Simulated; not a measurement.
# Sr2InTaO6S, PBEsol: a self-consistent calculation at fixed positions

Program: an electronic-structure code (development build), plane waves with its own PAW datasets. The cell is a crystal's, with a point defect. It was generated, and needn't be a real material.

## Input

Lengths are in Å, energies in eV and positions fractional. Keys for the starting density, mixing and convergence are left out.

```yaml
crystal:
  lattice:
    - [-0.001059, 4.353926, 4.321964]
    - [4.301933, -0.007946, 4.328851]
    - [4.343259, 4.402139, -0.049272]
  atoms:
    - { symbol: Sr, position: [0.241402, 0.245603, 0.247259] }
    - { symbol: Sr, position: [0.76498, 0.739446, 0.751389] }
    - { symbol: In, position: [0.004795, 0.9922, 0.999742] }
    - { symbol: Ta, position: [0.494068, 0.50172, 0.504961] }
    - { symbol: O, position: [0.749639, 0.25849, 0.257443] }
    - { symbol: O, position: [0.259405, 0.748154, 0.251473] }
    - { symbol: O, position: [0.250966, 0.746546, 0.73568] }
    - { symbol: O, position: [0.745548, 0.253852, 0.74794] }
    - { symbol: O, position: [0.25405, 0.246664, 0.754754] }
    - { symbol: O, position: [0.739613, 0.759632, 0.250533] }
    - { symbol: S, position: [0.370619, 0.632693, 0.918799] }
kpoints:
  mp_grid: { grid: [4, 4, 4], shift: [0.0, 0.0, 0.5] }
magnetization:
  spin_polarized: false
scf:
  occupations: { method: fermi_dirac }
  lower_state_search: "off"
hamiltonian:
  pseudopotentials: { kind: paw }
  xc: pbesol
basis:
  ecutwfc: 420
```

## Result

- Free energy: -26566.9268 eV per cell, -2415.1752 eV per atom (its zero depends on the PAW datasets)
- Energy extrapolated to zero smearing: -26566.9142 eV per cell
- Valence electrons: 88
- k-points at the start of the run: 32
- Spin: not polarised

Electrons near each atom are the smooth valence density's integral over a sphere (radii in Å: Sr 1.40, In 1.40, Ta 1.40, O 0.95, S 1.32). The spheres may overlap, only waves up to 11 Å⁻¹ are summed, and the values aren't ionic charges.

| Atom | Electrons |
|---|---|
| Sr 1 | 8.11 |
| Sr 2 | 8.13 |
| In 3 | 11.72 |
| Ta 4 | 11.15 |
| O 5 | 5.57 |
| O 6 | 5.61 |
| O 7 | 6.25 |
| O 8 | 5.58 |
| O 9 | 5.58 |
| O 10 | 5.57 |
| S 11 | 7.72 |

Long-wave Fourier components of the smooth valence density, as its integral over the cell times exp(-iG·r), in electrons:

| h k l | d, Å | Re | Im |
|---|---|---|---|
| 0 0 1 | 5.078 | 4.04 | 2.32 |
| 0 1 0 | 5.014 | -2.84 | 3.75 |
| 1 0 0 | 5.004 | -2.43 | -3.76 |
| 1 1 1 | 5.002 | 1.90 | 2.17 |
| 1 0 1 | 4.382 | 14.8 | -3.62 |
| 1 1 0 | 4.350 | 20.0 | -0.45 |
| 0 1 1 | 4.323 | 12.4 | 0.29 |
| 0 1 -1 | 3.107 | 14.0 | 3.38 |
| 1 1 2 | 3.091 | 16.8 | 2.31 |
| 1 0 -1 | 3.081 | 12.0 | -1.16 |
| 2 1 1 | 3.067 | 13.6 | -2.06 |
| 1 -1 0 | 3.063 | 14.2 | 2.08 |
| 1 2 1 | 3.051 | 12.0 | 2.32 |
| 1 0 2 | 2.656 | 0.85 | -2.49 |

This state isn't known to be the ground state.
